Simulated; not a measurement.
# Li4O7Ga4F, PBE: a self-consistent calculation at fixed positions

Program: an electronic-structure code (development build), plane waves with its own PAW datasets. The cell is a crystal's, with a point defect. It was generated, and needn't be a real material.

## Input

Lengths are in Å, energies in eV and positions fractional. Keys for the starting density, mixing and convergence are left out.

```yaml
crystal:
  lattice:
    - [5.45054, -0.040738, 0.01511]
    - [-0.048078, 6.151198, 0.108586]
    - [0.014018, 0.085358, 4.780107]
  atoms:
    - { symbol: Li, position: [0.430039, 0.125575, 0.550866] }
    - { symbol: Li, position: [0.568154, 0.857848, 0.028655] }
    - { symbol: Li, position: [0.064753, 0.630923, 0.9838] }
    - { symbol: Li, position: [0.945312, 0.373964, 0.519922] }
    - { symbol: O, position: [0.108876, 0.111448, 0.381131] }
    - { symbol: O, position: [0.932589, 0.885086, 0.866278] }
    - { symbol: O, position: [0.414861, 0.613643, 0.878876] }
    - { symbol: O, position: [0.536512, 0.392504, 0.338998] }
    - { symbol: Ga, position: [0.084606, 0.107773, 0.987549] }
    - { symbol: Ga, position: [0.905755, 0.881374, 0.497461] }
    - { symbol: Ga, position: [0.440188, 0.637621, 0.515861] }
    - { symbol: Ga, position: [0.588886, 0.369966, 0.026345] }
    - { symbol: O, position: [0.407427, 0.139994, 0.909706] }
    - { symbol: O, position: [0.584596, 0.851261, 0.405405] }
    - { symbol: O, position: [0.079894, 0.631427, 0.374125] }
    - { symbol: F, position: [0.88356, 0.344399, 0.913083] }
kpoints:
  mp_grid: { grid: [4, 3, 4], shift: [0.5, 0.5, 0.5] }
magnetization:
  spin_polarized: false
scf:
  occupations: { method: fermi_dirac }
  lower_state_search: "off"
hamiltonian:
  pseudopotentials: { kind: paw }
  xc: pbe
basis:
  ecutwfc: 420
```

## Result

- Free energy: -20736.0319 eV per cell, -1296.0020 eV per atom (its zero depends on the PAW datasets)
- Energy extrapolated to zero smearing: -20736.0063 eV per cell
- Valence electrons: 113
- k-points at the start of the run: 24
- Spin: not polarised

Electrons near each atom are the smooth valence density's integral over a sphere (radii in Å: Li 1.40, O 0.95, Ga 1.40, F 0.96). The spheres may overlap, only waves up to 11 Å⁻¹ are summed, and the values aren't ionic charges.

| Atom | Electrons |
|---|---|
| Li 1 | 4.23 |
| Li 2 | 4.00 |
| Li 3 | 4.03 |
| Li 4 | 3.68 |
| O 5 | 5.75 |
| O 6 | 5.91 |
| O 7 | 5.83 |
| O 8 | 6.02 |
| Ga 9 | 13.76 |
| Ga 10 | 13.56 |
| Ga 11 | 14.26 |
| Ga 12 | 14.97 |
| O 13 | 5.85 |
| O 14 | 5.99 |
| O 15 | 5.72 |
| F 16 | 6.88 |

Long-wave Fourier components of the smooth valence density, as its integral over the cell times exp(-iG·r), in electrons:

| h k l | d, Å | Re | Im |
|---|---|---|---|
| 0 1 0 | 6.148 | 1.33 | 0.41 |
| 1 0 0 | 5.450 | -1.52 | 0.67 |
| 0 0 1 | 4.778 | 2.24 | -0.52 |
| 1 -1 0 | 4.110 | 23.7 | -1.15 |
| 1 1 0 | 4.047 | 22.0 | -2.35 |
| 0 1 1 | 3.839 | -1.76 | -23.9 |
| 0 1 -1 | 3.709 | -0.40 | -28.8 |
| 1 0 1 | 3.604 | 1.66 | 2.65 |
| 1 0 -1 | 3.582 | 1.01 | -2.03 |
| 1 -1 -1 | 3.146 | -0.13 | -13.4 |
| 1 1 1 | 3.132 | 6.59 | -8.65 |
| 1 -1 1 | 3.087 | -6.83 | -14.9 |
| 0 2 0 | 3.074 | -1.55 | 0.51 |
| 1 1 -1 | 3.046 | 3.37 | -10.2 |

This state isn't known to be the ground state.
